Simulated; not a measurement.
# W6I6, r2SCAN +U: a self-consistent calculation at fixed positions

Program: an electronic-structure code (development build), plane waves with its own PAW datasets. The cell is a known structure type with other elements put in, at an estimated volume. It was generated, and needn't be a real material.

## Input

Lengths are in Å, energies in eV and positions fractional. Keys for the starting density, mixing and convergence are left out.

```yaml
crystal:
  lattice:
    - [8.593401, 0.0, 0.0]
    - [4.293511, 7.441761, 0.0]
    - [0.0, 0.0, 7.660884]
  atoms:
    - { symbol: W, position: [0.66702, 0.3333, 0.53133], spin: 1.0 }
    - { symbol: W, position: [0.66675, 0.00029, 0.03133], spin: 1.0 }
    - { symbol: W, position: [0.33325, 0.99971, 0.53133], spin: 1.0 }
    - { symbol: W, position: [0.00033, 0.33288, 0.03133], spin: 1.0 }
    - { symbol: W, position: [0.99967, 0.66712, 0.53133], spin: 1.0 }
    - { symbol: W, position: [0.33298, 0.6667, 0.03134], spin: 1.0 }
    - { symbol: I, position: [0.33367, 0.99938, 0.92227] }
    - { symbol: I, position: [0.00056, 0.33303, 0.42225] }
    - { symbol: I, position: [0.99944, 0.66697, 0.92225] }
    - { symbol: I, position: [0.33299, 0.66639, 0.42226] }
    - { symbol: I, position: [0.66701, 0.33361, 0.92226] }
    - { symbol: I, position: [0.66633, 0.00062, 0.42227] }
kpoints:
  mp_grid: { grid: [3, 3, 3], shift: [0.0, 0.0, 0.0] }
magnetization:
  spin_polarized: true
scf:
  occupations: { method: cold, width: 0.1485 }
hamiltonian:
  pseudopotentials: { kind: paw }
  xc: r2scan
  hubbard:
    sites: [{ species: W, l: d, u_eff: 1.45 }]
    projectors: all-electron-ortho-atomic
basis:
  ecutwfc: 500
```

## Result

- Free energy: -107520.9779 eV per cell, -8960.0815 eV per atom (its zero depends on the PAW datasets)
- Energy extrapolated to zero smearing: -107520.9769 eV per cell
- Valence electrons: 186
- k-points at the start of the run: 10
- Spin: collinear
- Total spin moment of the cell: about 30.0 μB

Electrons near each atom are the smooth valence density's integral over a sphere (radii in Å: W 1.40, I 1.40). The spheres may overlap, only waves up to 11 Å⁻¹ are summed, and the values aren't ionic charges. The spin moments are the program's own, from other spheres that don't overlap.

| Atom | Electrons | Spin moment, μB |
|---|---|---|
| W 1 | 12.11 | 3.56 |
| W 2 | 12.11 | 3.56 |
| W 3 | 12.11 | 3.56 |
| W 4 | 12.11 | 3.56 |
| W 5 | 12.11 | 3.56 |
| W 6 | 12.11 | 3.56 |
| I 7 | 15.09 | -0.02 |
| I 8 | 15.09 | -0.02 |
| I 9 | 15.09 | -0.02 |
| I 10 | 15.09 | -0.02 |
| I 11 | 15.09 | -0.02 |
| I 12 | 15.09 | -0.02 |

Long-wave Fourier components of the smooth valence density, as its integral over the cell times exp(-iG·r), in electrons:

| h k l | d, Å | Re | Im |
|---|---|---|---|
| 1 0 0 | 7.443 | 0.06 | 0.00 |
| 0 1 0 | 7.442 | 0.07 | 0.00 |
| 1 1 0 | 7.441 | 0.07 | 0.00 |
| 1 0 1 | 5.338 | -0.09 | 0.08 |
| 1 0 -1 | 5.338 | 0.09 | 0.08 |
| 0 1 1 | 5.338 | -0.09 | 0.07 |
| 0 1 -1 | 5.338 | 0.09 | 0.07 |
| 1 1 1 | 5.338 | 0.08 | -0.08 |
| 1 1 -1 | 5.338 | -0.08 | -0.08 |
| 1 -1 0 | 4.297 | -68.4 | 0.00 |
| 2 1 0 | 4.297 | -68.4 | 0.00 |
| 1 2 0 | 4.296 | -68.4 | 0.00 |
| 0 0 2 | 3.830 | 91.5 | 38.6 |
| 1 -1 1 | 3.748 | 38.1 | -8.15 |

This state isn't known to be the ground state.
